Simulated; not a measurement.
# In6Mn6Sc, a composed functional +U: a self-consistent calculation at fixed positions

Program: an electronic-structure code (development build), plane waves with its own PAW datasets. The cell is a known structure type with other elements put in, at an estimated volume. It was generated, and needn't be a real material.

## Input

Lengths are in Å, energies in eV and positions fractional. Keys for the starting density, mixing and convergence are left out.

```yaml
crystal:
  lattice:
    - [5.618665, 0.0, 0.0]
    - [-2.809332, 4.86591, 0.0]
    - [0.0, 0.0, 8.79216]
  atoms:
    - { symbol: In, position: [0.0, 0.0, 0.166] }
    - { symbol: In, position: [0.0, 0.0, 0.834] }
    - { symbol: Mn, position: [0.5, 0.0, 0.252] }
    - { symbol: Mn, position: [0.5, 0.5, 0.252] }
    - { symbol: Mn, position: [0.0, 0.5, 0.252] }
    - { symbol: Mn, position: [0.0, 0.5, 0.748] }
    - { symbol: Mn, position: [0.5, 0.5, 0.748] }
    - { symbol: Mn, position: [0.5, 0.0, 0.748] }
    - { symbol: Sc, position: [0.0, 0.0, 0.5] }
    - { symbol: In, position: [0.3333, 0.6667, 0.0] }
    - { symbol: In, position: [0.6666, 0.3333, 0.0] }
    - { symbol: In, position: [0.3333, 0.6667, 0.5] }
    - { symbol: In, position: [0.6666, 0.3333, 0.5] }
kpoints:
  mp_grid: { grid: [4, 4, 2], shift: [0.0, 0.0, 0.5] }
magnetization:
  spin_polarized: false
scf:
  occupations: { method: fermi_dirac, width: 0.0481 }
  lower_state_search: "off"
hamiltonian:
  pseudopotentials: { kind: paw }
  xc:
    exchange: { pbe: { weight: 1.0, kappa: 1.024, mu: 0.2568 } }
    correlation: pbe
  hubbard:
    projectors: all-electron-ortho-atomic
    sites: [{ species: Mn, l: d, u_eff: 2.01 }]
basis:
  ecutwfc: 420
```

## Result

- Free energy: -59410.1518 eV per cell, -4570.0117 eV per atom (its zero depends on the PAW datasets)
- Energy extrapolated to zero smearing: -59410.0825 eV per cell
- Valence electrons: 179
- k-points at the start of the run: 7
- Spin: not polarised

Electrons near each atom are the smooth valence density's integral over a sphere (radii in Å: In 1.40, Mn 1.40, Sc 1.40). The spheres may overlap, only waves up to 11 Å⁻¹ are summed, and the values aren't ionic charges.

| Atom | Electrons |
|---|---|
| In 1 | 11.54 |
| In 2 | 11.54 |
| Mn 3 | 14.38 |
| Mn 4 | 14.38 |
| Mn 5 | 14.38 |
| Mn 6 | 14.38 |
| Mn 7 | 14.38 |
| Mn 8 | 14.38 |
| Sc 9 | 9.34 |
| In 10 | 11.60 |
| In 11 | 11.60 |
| In 12 | 11.68 |
| In 13 | 11.68 |

Eigenvalues of the Hubbard occupation matrices (for one spin):

- Mn 3 3d: 0.32 0.39 0.72 0.78 0.78
- Mn 4 3d: 0.32 0.39 0.72 0.78 0.78
- Mn 5 3d: 0.32 0.39 0.72 0.78 0.78
- Mn 6 3d: 0.32 0.39 0.72 0.78 0.78
- Mn 7 3d: 0.32 0.39 0.72 0.78 0.78
- Mn 8 3d: 0.32 0.39 0.72 0.78 0.78

Long-wave Fourier components of the smooth valence density, as its integral over the cell times exp(-iG·r), in electrons:

| h k l | d, Å | Re | Im |
|---|---|---|---|
| 0 0 1 | 8.792 | 0.94 | 0.00 |
| 0 1 0 | 4.866 | -17.2 | 0.00 |
| 1 0 0 | 4.866 | -17.2 | -0.01 |
| 1 -1 0 | 4.866 | -17.2 | -0.01 |
| 0 0 2 | 4.396 | -37.4 | 0.00 |
| 0 1 1 | 4.257 | 2.08 | 0.00 |
| 0 1 -1 | 4.257 | 2.08 | 0.00 |
| 1 0 1 | 4.257 | 2.08 | 0.00 |
| 1 0 -1 | 4.257 | 2.08 | 0.00 |
| 1 -1 1 | 4.257 | 2.08 | 0.00 |
| 1 -1 -1 | 4.257 | 2.08 | 0.00 |
| 0 1 2 | 3.262 | 4.35 | 0.00 |
| 0 1 -2 | 3.262 | 4.35 | 0.00 |
| 1 0 2 | 3.262 | 4.34 | -0.01 |

This state isn't known to be the ground state.
